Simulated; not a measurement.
# H2Ru2S3, r2SCAN: a self-consistent calculation at fixed positions

Program: an electronic-structure code (development build), plane waves with its own PAW datasets. The cell is a known structure type with other elements put in, then strained and with its atoms displaced. It was generated, and needn't be a real material.

## Input

Lengths are in Å, energies in eV and positions fractional. Keys for the starting density, mixing and convergence are left out.

```yaml
crystal:
  lattice:
    - [3.52424, 0.005432, 0.003469]
    - [-1.757416, 3.047948, -0.005003]
    - [0.00867, -0.009433, 8.80918]
  atoms:
    - { symbol: H, position: [0.315722, 0.667725, 0.574343] }
    - { symbol: H, position: [0.661566, 0.318515, 0.431818] }
    - { symbol: Ru, position: [0.673036, 0.337338, 0.842392] }
    - { symbol: Ru, position: [0.337389, 0.653861, 0.157517] }
    - { symbol: S, position: [0.349332, 0.666305, 0.693942] }
    - { symbol: S, position: [0.673041, 0.337655, 0.299123] }
    - { symbol: S, position: [0.97952, 0.983973, 0.999582] }
kpoints:
  mp_grid: { grid: [6, 6, 2], shift: [0.0, 0.0, 0.5] }
magnetization:
  spin_polarized: false
scf:
  occupations: { method: gaussian, width: 0.0141 }
  lower_state_search: "off"
hamiltonian:
  pseudopotentials: { kind: paw }
  xc: r2scan
basis:
  ecutwfc: 500
```

## Result

- Free energy: -14528.3885 eV per cell, -2075.4841 eV per atom (its zero depends on the PAW datasets)
- Energy extrapolated to zero smearing: -14528.3885 eV per cell
- Valence electrons: 52
- k-points at the start of the run: 36
- Spin: not polarised

Electrons near each atom are the smooth valence density's integral over a sphere (radii in Å: H 0.66, Ru 1.40, S 1.32). The spheres may overlap, only waves up to 11 Å⁻¹ are summed, and the values aren't ionic charges.

| Atom | Electrons |
|---|---|
| H 1 | 1.12 |
| H 2 | 0.97 |
| Ru 3 | 15.27 |
| Ru 4 | 15.32 |
| S 5 | 5.97 |
| S 6 | 5.91 |
| S 7 | 5.69 |

Long-wave Fourier components of the smooth valence density, as its integral over the cell times exp(-iG·r), in electrons:

| h k l | d, Å | Re | Im |
|---|---|---|---|
| 0 0 1 | 8.809 | 16.7 | -0.02 |
| 0 0 2 | 4.405 | -11.5 | -0.32 |
| 1 0 0 | 3.056 | -10.4 | 0.82 |
| 0 1 0 | 3.051 | -11.4 | 0.02 |
| 1 -1 0 | 3.048 | -9.52 | 0.79 |
| 0 0 3 | 2.936 | -12.1 | 0.33 |
| 1 0 1 | 2.888 | -10.5 | 0.82 |
| 1 0 -1 | 2.886 | 7.98 | 0.35 |
| 0 1 -1 | 2.885 | -10.5 | -0.37 |
| 1 -1 1 | 2.883 | 8.50 | -0.38 |
| 0 1 1 | 2.881 | 6.88 | 0.41 |
| 1 -1 -1 | 2.878 | -10.3 | 0.88 |
| 1 0 2 | 2.511 | -9.37 | 0.60 |
| 0 1 -2 | 2.510 | -8.61 | -0.12 |

This state isn't known to be the ground state.
